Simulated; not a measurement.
# Tm3PrHg2, revPBE: a self-consistent calculation at fixed positions

Program: an electronic-structure code (development build), plane waves with its own PAW datasets. The cell is a known structure type with other elements put in, then strained and with its atoms displaced. It was generated, and needn't be a real material.

## Input

Lengths are in Å, energies in eV and positions fractional. Keys for the starting density, mixing and convergence are left out.

```yaml
crystal:
  lattice:
    - [2.563069, 4.359098, -0.029163]
    - [-2.466068, 4.303095, 0.036609]
    - [-0.104776, 0.006849, 7.773924]
  atoms:
    - { symbol: Tm, position: [0.308089, 0.335037, 0.649834] }
    - { symbol: Tm, position: [0.667861, 0.661003, 0.359895] }
    - { symbol: Tm, position: [0.019685, 0.006112, 0.496081] }
    - { symbol: Pr, position: [0.016823, 0.985781, 0.992379] }
    - { symbol: Hg, position: [0.339605, 0.331224, 0.250125] }
    - { symbol: Hg, position: [0.663047, 0.685124, 0.762464] }
kpoints:
  mp_grid: { grid: [4, 4, 3], shift: [0.5, 0.0, 0.5] }
magnetization:
  spin_polarized: false
scf:
  occupations: { method: fermi_dirac }
  lower_state_search: "off"
hamiltonian:
  pseudopotentials: { kind: paw }
  xc: revpbe
basis:
  ecutwfc: 420
```

## Result

- Free energy: -73349.0440 eV per cell, -12224.8407 eV per atom (its zero depends on the PAW datasets)
- Energy extrapolated to zero smearing: -73348.2839 eV per cell
- Valence electrons: 122
- k-points at the start of the run: 24
- Spin: not polarised

Electrons near each atom are the smooth valence density's integral over a sphere (radii in Å: Tm 1.40, Pr 1.40, Hg 1.40). The spheres may overlap, only waves up to 11 Å⁻¹ are summed, and the values aren't ionic charges.

| Atom | Electrons |
|---|---|
| Tm 1 | 20.99 |
| Tm 2 | 21.01 |
| Tm 3 | 21.04 |
| Pr 4 | 10.29 |
| Hg 5 | 18.69 |
| Hg 6 | 18.71 |

Long-wave Fourier components of the smooth valence density, as its integral over the cell times exp(-iG·r), in electrons:

| h k l | d, Å | Re | Im |
|---|---|---|---|
| 0 0 1 | 7.772 | -35.0 | 0.76 |
| 1 0 0 | 4.390 | -5.70 | -4.29 |
| 1 1 0 | 4.330 | -10.4 | -3.99 |
| 0 1 0 | 4.306 | -6.45 | 0.50 |
| 0 0 2 | 3.886 | -13.2 | 4.50 |
| 1 0 -1 | 3.859 | -1.68 | 0.55 |
| 0 1 1 | 3.805 | -2.09 | 3.10 |
| 1 0 1 | 3.787 | -1.40 | 4.15 |
| 1 1 1 | 3.786 | 2.73 | -0.41 |
| 1 1 -1 | 3.779 | -0.64 | 7.54 |
| 0 1 -1 | 3.729 | 2.85 | 0.56 |
| 1 0 -2 | 2.942 | 65.4 | 1.44 |
| 0 1 2 | 2.920 | 8.01 | 1.03 |
| 1 1 2 | 2.895 | 64.0 | -2.53 |

This state isn't known to be the ground state.
